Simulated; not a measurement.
# Y4Cu4S8, r2SCAN: a self-consistent calculation at fixed positions

Program: an electronic-structure code (development build), plane waves with its own PAW datasets. The cell is a known structure type with other elements put in, at an estimated volume. It was generated, and needn't be a real material.

## Input

Lengths are in Å, energies in eV and positions fractional. Keys for the starting density, mixing and convergence are left out.

```yaml
crystal:
  lattice:
    - [6.454808, 0.0, 0.0]
    - [0.0, 7.112082, 0.0]
    - [-1.021024, 0.0, 6.683314]
  atoms:
    - { symbol: "Y", position: [0.80755, 0.05263, 0.19761] }
    - { symbol: "Y", position: [0.19245, 0.55263, 0.30239] }
    - { symbol: "Y", position: [0.19245, 0.94737, 0.80239] }
    - { symbol: "Y", position: [0.80755, 0.44737, 0.69761] }
    - { symbol: Cu, position: [0.4135, 0.1558, 0.4372] }
    - { symbol: Cu, position: [0.5865, 0.6558, 0.0628] }
    - { symbol: Cu, position: [0.5865, 0.8442, 0.5628] }
    - { symbol: Cu, position: [0.4135, 0.3442, 0.9372] }
    - { symbol: S, position: [0.4116, 0.6161, 0.7196] }
    - { symbol: S, position: [0.5884, 0.1161, 0.7804] }
    - { symbol: S, position: [0.5884, 0.3839, 0.2804] }
    - { symbol: S, position: [0.4116, 0.8839, 0.2196] }
    - { symbol: S, position: [0.0832, 0.2279, 0.5008] }
    - { symbol: S, position: [0.9168, 0.7279, 0.9992] }
    - { symbol: S, position: [0.9168, 0.7721, 0.4992] }
    - { symbol: S, position: [0.0832, 0.2721, 0.0008] }
kpoints:
  mp_grid: { grid: [3, 3, 3], shift: [0.0, 0.0, 0.5] }
magnetization:
  spin_polarized: false
scf:
  occupations: { method: fermi_dirac }
  lower_state_search: "off"
hamiltonian:
  pseudopotentials: { kind: paw }
  xc: r2scan
basis:
  ecutwfc: 500
```

## Result

- Free energy: -49235.9729 eV per cell, -3077.2483 eV per atom (its zero depends on the PAW datasets)
- Energy extrapolated to zero smearing: -49235.9729 eV per cell
- Valence electrons: 168
- k-points at the start of the run: 10
- Spin: not polarised

Electrons near each atom are the smooth valence density's integral over a sphere (radii in Å: Y 1.40, Cu 1.40, S 1.32). The spheres may overlap, only waves up to 11 Å⁻¹ are summed, and the values aren't ionic charges.

| Atom | Electrons |
|---|---|
| Y 1 | 8.72 |
| Y 2 | 8.72 |
| Y 3 | 8.72 |
| Y 4 | 8.72 |
| Cu 5 | 18.73 |
| Cu 6 | 18.73 |
| Cu 7 | 18.73 |
| Cu 8 | 18.73 |
| S 9 | 5.49 |
| S 10 | 5.49 |
| S 11 | 5.49 |
| S 12 | 5.49 |
| S 13 | 5.48 |
| S 14 | 5.48 |
| S 15 | 5.48 |
| S 16 | 5.48 |

Long-wave Fourier components of the smooth valence density, as its integral over the cell times exp(-iG·r), in electrons:

| h k l | d, Å | Re | Im |
|---|---|---|---|
| 1 0 0 | 6.381 | -47.8 | 0.00 |
| 0 1 1 | 4.870 | -25.4 | 0.00 |
| 0 1 -1 | 4.870 | -25.4 | 0.00 |
| 1 1 0 | 4.750 | -22.3 | 0.00 |
| 1 -1 0 | 4.750 | 22.3 | 0.00 |
| 1 1 -1 | 4.095 | 18.0 | 0.00 |
| 1 -1 -1 | 4.095 | 18.0 | 0.00 |
| 1 1 1 | 3.681 | 35.9 | 0.00 |
| 1 -1 1 | 3.681 | 35.9 | 0.00 |
| 0 2 0 | 3.556 | -15.9 | 0.00 |
| 0 0 2 | 3.342 | 25.5 | 0.00 |
| 2 0 0 | 3.190 | 22.5 | 0.00 |
| 1 0 -2 | 3.163 | -54.8 | 0.00 |
| 0 2 1 | 3.139 | -22.6 | 0.00 |

This state isn't known to be the ground state.
